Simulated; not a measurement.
# Zn2CaP2, PBEsol +U with spin-orbit coupling: a self-consistent calculation at fixed positions

Program: an electronic-structure code (development build), plane waves with its own PAW datasets. The cell is a known structure type with other elements put in, then strained and with its atoms displaced. It was generated, and needn't be a real material.

## Input

Lengths are in Å, energies in eV and positions fractional. Keys for the starting density, mixing and convergence are left out.

```yaml
crystal:
  lattice:
    - [1.999582, 3.354219, 0.012123]
    - [-1.960856, 3.33186, 0.024668]
    - [-0.020622, 0.034919, 6.28827]
  atoms:
    - { symbol: Zn, position: [0.313542, 0.356115, 0.636754] }
    - { symbol: Zn, position: [0.657543, 0.659117, 0.379861] }
    - { symbol: Ca, position: [0.965013, 0.001235, 0.006655] }
    - { symbol: P, position: [0.317125, 0.357175, 0.231684] }
    - { symbol: P, position: [0.658799, 0.666535, 0.757717] }
kpoints:
  mp_grid: { grid: [5, 5, 3], shift: [0.0, 0.0, 0.0] }
magnetization:
  noncollinear: true
  spin_orbit: true
scf:
  occupations: { method: fermi_dirac }
hamiltonian:
  pseudopotentials: { kind: paw_fr }
  xc: pbesol
  hubbard:
    projectors: all-electron-ortho-atomic
    sites: [{ species: Zn, l: d, u_eff: 6.87 }]
basis:
  ecutwfc: 420
```

## Result

- Free energy: -9838.5683 eV per cell, -1967.7137 eV per atom (its zero depends on the PAW datasets)
- Energy extrapolated to zero smearing: -9838.5675 eV per cell
- Valence electrons: 44
- k-points at the start of the run: 38
- Spin: spinor wavefunctions, with every site's spin moment under 0.01 μB

Electrons near each atom are the smooth valence density's integral over a sphere (radii in Å: Zn 1.40, Ca 1.40, P 1.39). The spheres may overlap, only waves up to 11 Å⁻¹ are summed, and the values aren't ionic charges.

| Atom | Electrons |
|---|---|
| Zn 1 | 11.54 |
| Zn 2 | 11.53 |
| Ca 3 | 8.78 |
| P 4 | 4.77 |
| P 5 | 4.80 |

Eigenvalues of the Hubbard occupation matrices (spin and orbital together):

- Zn 1 3d: 1.00 1.00 1.00 1.00 1.00 1.00 1.00 1.00 1.00 1.00
- Zn 2 3d: 1.00 1.00 1.00 1.00 1.00 1.00 1.00 1.00 1.00 1.00

Long-wave Fourier components of the smooth valence density, as its integral over the cell times exp(-iG·r), in electrons:

| h k l | d, Å | Re | Im |
|---|---|---|---|
| 0 0 1 | 6.288 | -5.87 | 0.43 |
| 1 0 0 | 3.425 | -4.60 | 0.43 |
| 0 1 0 | 3.390 | -6.80 | 0.65 |
| 1 1 0 | 3.343 | -3.99 | 0.97 |
| 0 0 2 | 3.144 | 1.14 | -0.69 |
| 1 0 1 | 3.007 | 18.4 | 1.26 |
| 1 0 -1 | 3.007 | 3.33 | 0.83 |
| 0 1 1 | 2.998 | 19.0 | -1.82 |
| 0 1 -1 | 2.970 | 5.18 | -0.13 |
| 1 1 1 | 2.965 | 2.85 | 1.11 |
| 1 1 -1 | 2.938 | 18.0 | 3.03 |
| 0 1 2 | 2.318 | -6.12 | 1.32 |
| 1 0 2 | 2.316 | -7.49 | 0.84 |
| 1 0 -2 | 2.316 | 17.8 | 3.80 |

This state isn't known to be the ground state.
